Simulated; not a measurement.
# MoO6CoSr2, HSE06: a self-consistent calculation at fixed positions

Program: an electronic-structure code (development build), plane waves with its own PAW datasets. The cell is strained, with displaced atoms. It was generated, and needn't be a real material.

## Input

Lengths are in Å, energies in eV and positions fractional. Keys for the starting density, mixing and convergence are left out.

```yaml
crystal:
  lattice:
    - [-0.213545, 3.992808, 4.049793]
    - [3.986965, -0.279958, 4.116206]
    - [3.808838, 3.881094, -0.101832]
  atoms:
    - { symbol: Mo, position: [0.990678, 0.993978, 0.997275] }
    - { symbol: O, position: [0.711098, 0.250618, 0.294822] }
    - { symbol: O, position: [0.258953, 0.737683, 0.239371] }
    - { symbol: O, position: [0.23797, 0.725108, 0.740577] }
    - { symbol: O, position: [0.730384, 0.25361, 0.797674] }
    - { symbol: O, position: [0.247446, 0.233127, 0.768126] }
    - { symbol: O, position: [0.738655, 0.725329, 0.265833] }
    - { symbol: Co, position: [0.490096, 0.495724, 0.493231] }
    - { symbol: Sr, position: [0.26571, 0.249172, 0.252993] }
    - { symbol: Sr, position: [0.756392, 0.748824, 0.740012] }
kpoints:
  mp_grid: { grid: [2, 2, 2], shift: [0, 0, 0] }
magnetization:
  spin_polarized: false
scf:
  occupations: { method: fermi_dirac }
hamiltonian:
  pseudopotentials: { kind: paw }
  xc: hse06
basis:
  ecutwfc: 420
```

## Result

The hybrid ran on the mesh above. Its free energy and density were then corrected to a 4×4×4 mesh, by adding the change that a PBE run showed between the two meshes.

- Free energy: -20583.0066 eV per cell, -2058.3007 eV per atom (its zero depends on the PAW datasets)
- Valence electrons: 87
- k-points at the start of the run: 8
- Spin: not polarised

Electrons near each atom are the smooth valence density's integral over a sphere (radii in Å: Mo 1.40, O 0.95, Co 1.39, Sr 1.40). The spheres may overlap, only waves up to 11 Å⁻¹ are summed, and the values aren't ionic charges.

| Atom | Electrons |
|---|---|
| Mo 1 | 12.65 |
| O 2 | 5.71 |
| O 3 | 5.66 |
| O 4 | 5.67 |
| O 5 | 5.69 |
| O 6 | 5.66 |
| O 7 | 5.65 |
| Co 8 | 17.24 |
| Sr 9 | 7.98 |
| Sr 10 | 7.96 |

Long-wave Fourier components of the smooth valence density, as the integral over the cell of the density times exp(-iG·r), in electrons:

| h k l | d, Å | Re | Im |
|---|---|---|---|
| 0 1 0 | 4.901 | -5.83 | -0.08 |
| 1 0 0 | 4.800 | -6.76 | -0.47 |
| 0 0 1 | 4.617 | -4.56 | -0.56 |
| 1 1 1 | 4.467 | -4.16 | -1.18 |
| 1 1 0 | 4.131 | 21.3 | 4.26 |
| 1 0 1 | 4.060 | 21.6 | 3.51 |
| 0 1 1 | 3.990 | 21.3 | 0.86 |
| 1 -1 0 | 2.995 | 20.1 | -1.68 |
| 0 1 -1 | 2.958 | 19.9 | -1.98 |
| 1 0 -1 | 2.887 | 19.4 | -2.71 |
| 1 2 1 | 2.853 | 19.2 | -1.01 |
| 2 1 1 | 2.837 | 18.2 | 4.27 |
| 1 1 2 | 2.717 | 18.8 | 3.72 |
| 1 -1 1 | 2.544 | -5.81 | -0.53 |

This state isn't known to be the ground state. Spin polarisation was switched off, and a magnetic state may lie much lower.
